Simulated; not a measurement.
# BeTe5La4, LDA: a self-consistent calculation at fixed positions

Program: an electronic-structure code (development build), plane waves with its own PAW datasets. The cell is a stack of two films. It was generated, and needn't be a real material.

## Input

Lengths are in Å, energies in eV and positions fractional. Keys for the starting density, mixing and convergence are left out.

```yaml
crystal:
  lattice:
    - [4.091452, 0.050729, 0.007979]
    - [2.001793, -3.644856, 0.045037]
    - [0.039377, -0.233923, 20.210396]
  atoms:
    - { symbol: Be, position: [0.497842, 0.075532, 0.050304] }
    - { symbol: Te, position: [0.834746, 0.420334, 0.082504] }
    - { symbol: Te, position: [0.206253, 0.004214, 0.311276] }
    - { symbol: Te, position: [0.535432, 0.341558, 0.5171] }
    - { symbol: Te, position: [0.852168, 0.668152, 0.723408] }
    - { symbol: Te, position: [0.201136, 0.012528, 0.930864] }
    - { symbol: La, position: [0.530965, 0.345768, 0.210664] }
    - { symbol: La, position: [0.894896, 0.664483, 0.415684] }
    - { symbol: La, position: [0.206915, 0.998671, 0.618216] }
    - { symbol: La, position: [0.542947, 0.317548, 0.824683] }
kpoints:
  mp_grid: { grid: [5, 5, 1], shift: [0.5, 0.5, 0.5] }
magnetization:
  spin_polarized: false
scf:
  occupations: { method: methfessel_paxton, width: 0.1773 }
hamiltonian:
  pseudopotentials: { kind: paw }
  xc: lda
basis:
  ecutwfc: 420
```

## Result

- Free energy: -58539.8325 eV per cell, -5853.9832 eV per atom (its zero depends on the PAW datasets)
- Energy extrapolated to zero smearing: -58539.8324 eV per cell
- Valence electrons: 126
- k-points at the start of the run: 13
- Spin: not polarised

Electrons near each atom are the smooth valence density's integral over a sphere (radii in Å: Be 1.31, Te 1.40, La 1.40). The spheres may overlap, only waves up to 11 Å⁻¹ are summed, and the values aren't ionic charges.

| Atom | Electrons |
|---|---|
| Be 1 | 1.61 |
| Te 2 | 14.28 |
| Te 3 | 14.30 |
| Te 4 | 14.33 |
| Te 5 | 14.31 |
| Te 6 | 14.18 |
| La 7 | 8.28 |
| La 8 | 8.26 |
| La 9 | 8.26 |
| La 10 | 8.24 |

Long-wave Fourier components of the smooth valence density, as its integral over the cell times exp(-iG·r), in electrons:

| h k l | d, Å | Re | Im |
|---|---|---|---|
| 0 0 1 | 20.206 | -4.04 | 1.86 |
| 0 0 2 | 10.103 | -0.32 | 1.98 |
| 0 0 3 | 6.736 | 2.28 | -0.56 |
| 0 0 4 | 5.052 | 5.21 | -5.74 |
| 0 0 5 | 4.041 | -26.0 | 8.34 |
| 0 1 0 | 3.669 | -1.04 | -11.1 |
| 0 1 1 | 3.624 | -7.06 | -6.22 |
| 1 0 0 | 3.611 | 2.27 | 0.23 |
| 0 1 -1 | 3.595 | 10.2 | -4.04 |
| 1 0 -1 | 3.559 | 12.0 | -0.09 |
| 1 0 1 | 3.550 | 2.55 | 1.37 |
| 1 1 0 | 3.536 | 4.68 | -18.0 |
| 1 1 1 | 3.492 | -8.52 | -25.5 |
| 1 1 -1 | 3.475 | 8.14 | -9.53 |

This state isn't known to be the ground state.
